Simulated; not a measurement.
# PbO3ZrYRh3B, r2SCAN: a self-consistent calculation at fixed positions

Program: an electronic-structure code (development build), plane waves with its own PAW datasets. The cell is a stack of two films. It was generated, and needn't be a real material.

## Input

Lengths are in Å, energies in eV and positions fractional. Keys for the starting density, mixing and convergence are left out.

```yaml
crystal:
  lattice:
    - [4.17394, 0.177735, 0.067377]
    - [-0.180214, -4.246011, -0.019026]
    - [0.143872, 0.040542, 9.176923]
  atoms:
    - { symbol: Pb, position: [0.205373, 0.798218, 0.343734] }
    - { symbol: O, position: [0.240373, 0.280345, 0.119757] }
    - { symbol: O, position: [0.715534, 0.767821, 0.114214] }
    - { symbol: O, position: [0.733974, 0.267397, 0.344657] }
    - { symbol: Zr, position: [0.732919, 0.255628, 0.109019] }
    - { symbol: "Y", position: [0.218362, 0.442547, 0.585875] }
    - { symbol: Rh, position: [0.709733, 0.929763, 0.598506] }
    - { symbol: Rh, position: [0.72189, 0.437926, 0.816705] }
    - { symbol: Rh, position: [0.208467, 0.946654, 0.823948] }
    - { symbol: B, position: [0.7409, 0.934749, 0.823655] }
kpoints:
  mp_grid: { grid: [4, 4, 2], shift: [0.5, 0.0, 0.5] }
magnetization:
  spin_polarized: false
scf:
  occupations: { method: gaussian, width: 0.2123 }
  lower_state_search: "off"
hamiltonian:
  pseudopotentials: { kind: paw }
  xc: r2scan
basis:
  ecutwfc: 500
```

## Result

- Free energy: -41086.6759 eV per cell, -4108.6676 eV per atom (its zero depends on the PAW datasets)
- Energy extrapolated to zero smearing: -41086.6403 eV per cell
- Valence electrons: 109
- k-points at the start of the run: 16
- Spin: not polarised

Electrons near each atom are the smooth valence density's integral over a sphere (radii in Å: Pb 1.40, O 0.95, Zr 1.40, Y 1.40, Rh 1.40, B 1.15). The spheres may overlap, only waves up to 11 Å⁻¹ are summed, and the values aren't ionic charges.

| Atom | Electrons |
|---|---|
| Pb 1 | 11.86 |
| O 2 | 5.68 |
| O 3 | 5.66 |
| O 4 | 5.54 |
| Zr 5 | 10.16 |
| Y 6 | 8.95 |
| Rh 7 | 16.34 |
| Rh 8 | 16.42 |
| Rh 9 | 16.34 |
| B 10 | 3.24 |

Long-wave Fourier components of the smooth valence density, as its integral over the cell times exp(-iG·r), in electrons:

| h k l | d, Å | Re | Im |
|---|---|---|---|
| 0 0 1 | 9.173 | 0.12 | 15.8 |
| 0 0 2 | 4.587 | -13.9 | -1.45 |
| 0 1 0 | 4.234 | 9.02 | -0.36 |
| 1 0 0 | 4.161 | -0.41 | 11.7 |
| 0 1 -1 | 3.855 | -0.86 | -13.5 |
| 1 0 1 | 3.835 | -4.87 | 2.72 |
| 0 1 1 | 3.835 | -7.96 | -6.24 |
| 1 0 -1 | 3.746 | 4.12 | 4.50 |
| 1 0 2 | 3.131 | 11.4 | 7.21 |
| 0 1 -2 | 3.122 | 5.77 | 0.21 |
| 1 -1 0 | 3.102 | -7.73 | -7.67 |
| 0 1 2 | 3.101 | -5.87 | -1.93 |
| 0 0 3 | 3.058 | -15.3 | -4.94 |
| 1 0 -2 | 3.035 | -14.3 | -3.47 |

This state isn't known to be the ground state.
